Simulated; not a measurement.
# Co5Nd, r2SCAN: a self-consistent calculation at fixed positions

Program: an electronic-structure code (development build), plane waves with its own PAW datasets. The cell is strained, with displaced atoms. It was generated, and needn't be a real material.

## Input

Lengths are in Å, energies in eV and positions fractional. Keys for the starting density, mixing and convergence are left out.

```yaml
crystal:
  lattice:
    - [4.918438, -0.013872, -0.004971]
    - [-2.471232, 4.34443, -0.009835]
    - [-0.00393, -0.011246, 4.058872]
  atoms:
    - { symbol: Co, position: [0.328519, 0.681155, 0.996785] }
    - { symbol: Co, position: [0.659281, 0.330426, 0.029039] }
    - { symbol: Co, position: [0.500042, 0.003254, 0.491832] }
    - { symbol: Co, position: [0.498454, 0.513983, 0.4872] }
    - { symbol: Co, position: [0.011433, 0.506872, 0.492645] }
    - { symbol: Nd, position: [0.978729, 0.987408, 0.980927] }
kpoints:
  mp_grid: { grid: [4, 4, 5], shift: [0.0, 0.5, 0.5] }
magnetization:
  spin_polarized: false
scf:
  occupations: { method: cold, width: 0.0707 }
  lower_state_search: standard
hamiltonian:
  pseudopotentials: { kind: paw }
  xc: r2scan
basis:
  ecutwfc: 500
```

## Result

- Free energy: -32997.9813 eV per cell, -5499.6636 eV per atom (its zero depends on the PAW datasets)
- Energy extrapolated to zero smearing: -32997.9822 eV per cell
- Valence electrons: 99
- k-points at the start of the run: 40
- Spin: not polarised

Electrons near each atom are the smooth valence density's integral over a sphere (radii in Å: Co 1.39, Nd 1.40). The spheres may overlap, only waves up to 11 Å⁻¹ are summed, and the values aren't ionic charges.

| Atom | Electrons |
|---|---|
| Co 1 | 16.87 |
| Co 2 | 16.81 |
| Co 3 | 16.91 |
| Co 4 | 16.89 |
| Co 5 | 16.90 |
| Nd 6 | 11.56 |

Long-wave Fourier components of the smooth valence density, as its integral over the cell times exp(-iG·r), in electrons:

| h k l | d, Å | Re | Im |
|---|---|---|---|
| 0 1 0 | 4.337 | -18.4 | 2.85 |
| 1 -1 0 | 4.289 | -21.0 | 0.88 |
| 1 0 0 | 4.268 | -20.1 | -0.50 |
| 0 0 1 | 4.059 | -5.58 | -3.79 |
| 0 1 -1 | 2.972 | 9.77 | -2.99 |
| 0 1 1 | 2.955 | 5.33 | 2.42 |
| 1 -1 1 | 2.950 | 3.34 | 0.11 |
| 1 0 -1 | 2.948 | 4.18 | -1.73 |
| 1 -1 -1 | 2.946 | 7.64 | -3.72 |
| 1 0 1 | 2.935 | 8.13 | 4.13 |
| 1 -2 0 | 2.499 | 16.1 | -0.02 |
| 1 1 0 | 2.487 | 16.0 | 1.73 |
| 2 -1 0 | 2.459 | 15.7 | 3.56 |
| 0 2 0 | 2.169 | 22.0 | -1.60 |

This state isn't known to be the ground state.
